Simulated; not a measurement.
# Os4Se8, PBE: a self-consistent calculation at fixed positions

Program: an electronic-structure code (development build), plane waves with its own PAW datasets. The cell is a slab in vacuum. It was generated, and needn't be a real material.

## Input

Lengths are in Å, energies in eV and positions fractional. Keys for the starting density, mixing and convergence are left out.

```yaml
crystal:
  lattice:
    - [5.860915, 0.0, 0.0]
    - [-0.179678, 5.577903, 0.0]
    - [0.0, 0.0, 17.193697]
  atoms:
    - { symbol: Os, position: [0.009064, 0.998119, 0.243176] }
    - { symbol: Os, position: [0.508641, 0.985752, 0.073653] }
    - { symbol: Os, position: [0.536481, 0.502431, 0.2399] }
    - { symbol: Os, position: [0.02098, 0.496632, 0.078771] }
    - { symbol: Se, position: [0.400039, 0.402338, 0.040902] }
    - { symbol: Se, position: [0.133958, 0.611711, 0.220354] }
    - { symbol: Se, position: [0.905909, 0.113044, 0.1218] }
    - { symbol: Se, position: [0.663423, 0.896159, 0.285864] }
    - { symbol: Se, position: [0.599923, 0.606296, 0.118525] }
    - { symbol: Se, position: [0.955924, 0.338301, 0.288499] }
    - { symbol: Se, position: [0.139203, 0.882923, 0.048951] }
    - { symbol: Se, position: [0.458776, 0.1064, 0.207014] }
kpoints:
  mp_grid: { grid: [3, 3, 1], shift: [0.5, 0.5, 0.0] }
magnetization:
  spin_polarized: false
scf:
  occupations: { method: fermi_dirac }
  lower_state_search: "off"
hamiltonian:
  pseudopotentials: { kind: paw }
  xc: pbe
basis:
  ecutwfc: 420
```

## Result

- Free energy: -89280.4674 eV per cell, -7440.0389 eV per atom (its zero depends on the PAW datasets)
- Energy extrapolated to zero smearing: -89280.3971 eV per cell
- Valence electrons: 192
- k-points at the start of the run: 5
- Spin: not polarised

Electrons near each atom are the smooth valence density's integral over a sphere (radii in Å: Os 1.40, Se 1.40). The spheres may overlap, only waves up to 11 Å⁻¹ are summed, and the values aren't ionic charges.

| Atom | Electrons |
|---|---|
| Os 1 | 15.77 |
| Os 2 | 15.25 |
| Os 3 | 15.29 |
| Os 4 | 15.13 |
| Se 5 | 15.60 |
| Se 6 | 15.59 |
| Se 7 | 15.69 |
| Se 8 | 15.71 |
| Se 9 | 16.01 |
| Se 10 | 15.83 |
| Se 11 | 15.65 |
| Se 12 | 15.64 |

Long-wave Fourier components of the smooth valence density, as the integral over the cell of the density times exp(-iG·r), in electrons:

| h k l | d, Å | Re | Im |
|---|---|---|---|
| 0 0 1 | 17.194 | 82.6 | -138 |
| 0 0 2 | 8.597 | -39.1 | -73.4 |
| 1 0 0 | 5.858 | 0.22 | 0.05 |
| 0 0 3 | 5.731 | 0.28 | 0.37 |
| 0 1 0 | 5.578 | 2.54 | -0.90 |
| 1 0 1 | 5.545 | 2.71 | -16.9 |
| 1 0 -1 | 5.545 | -15.5 | -10.8 |
| 0 1 1 | 5.306 | -3.16 | -1.40 |
| 0 1 -1 | 5.306 | 0.12 | 5.58 |
| 1 0 2 | 4.841 | -13.6 | -11.9 |
| 1 0 -2 | 4.841 | 0.90 | -25.1 |
| 0 1 2 | 4.679 | -1.84 | 3.66 |
| 0 1 -2 | 4.679 | -6.43 | 2.25 |
| 0 0 4 | 4.298 | 31.6 | -44.4 |

This state isn't known to be the ground state.
